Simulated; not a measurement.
# Tb2Ni3IrSi4, r2SCAN: a self-consistent calculation at fixed positions

Program: an electronic-structure code (development build), plane waves with its own PAW datasets. The cell is a crystal's, with a point defect. It was generated, and needn't be a real material.

## Input

Lengths are in Å, energies in eV and positions fractional. Keys for the starting density, mixing and convergence are left out.

```yaml
crystal:
  lattice:
    - [-2.10687, 6.120073, 4.955147]
    - [4.062007, -0.010823, -0.049396]
    - [2.085224, 1.968157, -4.874816]
  atoms:
    - { symbol: Tb, position: [0.983463, 0.999993, 0.984582] }
    - { symbol: Tb, position: [0.500379, 0.964049, 0.498363] }
    - { symbol: Ni, position: [0.378281, 0.288398, 0.859319] }
    - { symbol: Ir, position: [0.874146, 0.2669, 0.366821] }
    - { symbol: Ni, position: [0.128274, 0.721895, 0.647808] }
    - { symbol: Ni, position: [0.630843, 0.795967, 0.147927] }
    - { symbol: Si, position: [0.160246, 0.366049, 0.400658] }
    - { symbol: Si, position: [0.720063, 0.376888, 0.986966] }
    - { symbol: Si, position: [0.325161, 0.659894, 0.052002] }
    - { symbol: Si, position: [0.813932, 0.659389, 0.542634] }
kpoints:
  mp_grid: { grid: [3, 5, 4], shift: [0.5, 0.0, 0.5] }
magnetization:
  spin_polarized: false
scf:
  occupations: { method: cold, width: 0.1416 }
hamiltonian:
  pseudopotentials: { kind: paw }
  xc: r2scan
basis:
  ecutwfc: 500
```

## Result

- Free energy: -51949.6552 eV per cell, -5194.9655 eV per atom (its zero depends on the PAW datasets)
- Energy extrapolated to zero smearing: -51949.6522 eV per cell
- Valence electrons: 125
- k-points at the start of the run: 30
- Spin: not polarised

Electrons near each atom are the smooth valence density's integral over a sphere (radii in Å: Tb 1.40, Ni 1.38, Ir 1.40, Si 1.40). The spheres may overlap, only waves up to 11 Å⁻¹ are summed, and the values aren't ionic charges.

| Atom | Electrons |
|---|---|
| Tb 1 | 16.86 |
| Tb 2 | 16.75 |
| Ni 3 | 17.72 |
| Ir 4 | 16.78 |
| Ni 5 | 17.87 |
| Ni 6 | 18.12 |
| Si 7 | 3.81 |
| Si 8 | 4.45 |
| Si 9 | 3.65 |
| Si 10 | 4.08 |

Long-wave Fourier components of the smooth valence density, as its integral over the cell times exp(-iG·r), in electrons:

| h k l | d, Å | Re | Im |
|---|---|---|---|
| 1 0 0 | 7.521 | -0.40 | 1.73 |
| 0 0 1 | 5.014 | 1.34 | 2.04 |
| 1 0 -1 | 4.868 | -31.9 | -1.23 |
| 1 -1 -1 | 3.781 | 18.8 | -1.45 |
| 2 0 0 | 3.761 | 20.6 | 0.32 |
| 0 1 0 | 3.716 | 18.9 | 6.11 |
| 1 0 1 | 3.708 | 29.0 | 5.15 |
| 0 1 1 | 3.569 | 4.31 | -10.2 |
| 1 -1 0 | 3.555 | -1.50 | 8.47 |
| 2 0 -1 | 3.536 | 2.81 | 2.77 |
| 2 -1 -1 | 3.215 | 2.26 | 2.20 |
| 1 1 0 | 3.146 | -4.62 | 7.07 |
| 2 -1 0 | 2.873 | -23.4 | -3.88 |
| 1 1 1 | 2.858 | -22.8 | 12.9 |

This state isn't known to be the ground state.
